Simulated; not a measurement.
# Ga2CdS4, r2SCAN: a self-consistent calculation at fixed positions

Program: an electronic-structure code (development build), plane waves with its own PAW datasets. The cell is a slab in vacuum. It was generated, and needn't be a real material.

## Input

Lengths are in Å, energies in eV and positions fractional. Keys for the starting density, mixing and convergence are left out.

```yaml
crystal:
  lattice:
    - [5.637618, 0.0, 0.0]
    - [-0.002638, -5.591636, 0.0]
    - [0.0, 0.0, 13.51347]
  atoms:
    - { symbol: Ga, position: [0.948957, 0.936895, 0.329154] }
    - { symbol: Ga, position: [0.405653, 0.952766, 0.134936] }
    - { symbol: Cd, position: [0.454404, 0.416283, 0.333835] }
    - { symbol: S, position: [0.671601, 0.663812, 0.211959] }
    - { symbol: S, position: [0.205901, 0.66698, 0.049827] }
    - { symbol: S, position: [0.160636, 0.193099, 0.206755] }
    - { symbol: S, position: [0.671053, 0.206458, 0.050483] }
kpoints:
  mp_grid: { grid: [3, 3, 1], shift: [0.5, 0.0, 0.0] }
magnetization:
  spin_polarized: false
scf:
  occupations: { method: methfessel_paxton, width: 0.0787 }
  lower_state_search: "off"
hamiltonian:
  pseudopotentials: { kind: paw }
  xc: r2scan
basis:
  ecutwfc: 500
```

## Result

- Free energy: -19469.1616 eV per cell, -2781.3088 eV per atom (its zero depends on the PAW datasets)
- Energy extrapolated to zero smearing: -19469.1626 eV per cell
- Valence electrons: 70
- k-points at the start of the run: 5
- Spin: not polarised

Electrons near each atom are the smooth valence density's integral over a sphere (radii in Å: Ga 1.40, Cd 1.40, S 1.32). The spheres may overlap, only waves up to 11 Å⁻¹ are summed, and the values aren't ionic charges.

| Atom | Electrons |
|---|---|
| Ga 1 | 11.62 |
| Ga 2 | 12.31 |
| Cd 3 | 18.57 |
| S 4 | 5.18 |
| S 5 | 5.01 |
| S 6 | 5.31 |
| S 7 | 4.95 |

Long-wave Fourier components of the smooth valence density, as the integral over the cell of the density times exp(-iG·r), in electrons:

| h k l | d, Å | Re | Im |
|---|---|---|---|
| 0 0 1 | 13.514 | 6.68 | -52.1 |
| 0 0 2 | 6.757 | -17.6 | 2.93 |
| 1 0 0 | 5.638 | -16.0 | -7.88 |
| 0 1 0 | 5.592 | 4.44 | -1.80 |
| 1 0 1 | 5.203 | -9.40 | 7.97 |
| 1 0 -1 | 5.203 | 1.90 | -15.7 |
| 0 1 1 | 5.167 | 6.69 | 0.57 |
| 0 1 -1 | 5.167 | 9.97 | 6.89 |
| 0 0 3 | 4.505 | 17.2 | -5.89 |
| 1 0 2 | 4.329 | -2.43 | 4.61 |
| 1 0 -2 | 4.329 | 7.61 | -3.22 |
| 0 1 2 | 4.308 | 6.34 | -11.7 |
| 0 1 -2 | 4.308 | -5.63 | 14.4 |
| 1 -1 0 | 3.971 | 15.8 | -6.81 |

This state isn't known to be the ground state.
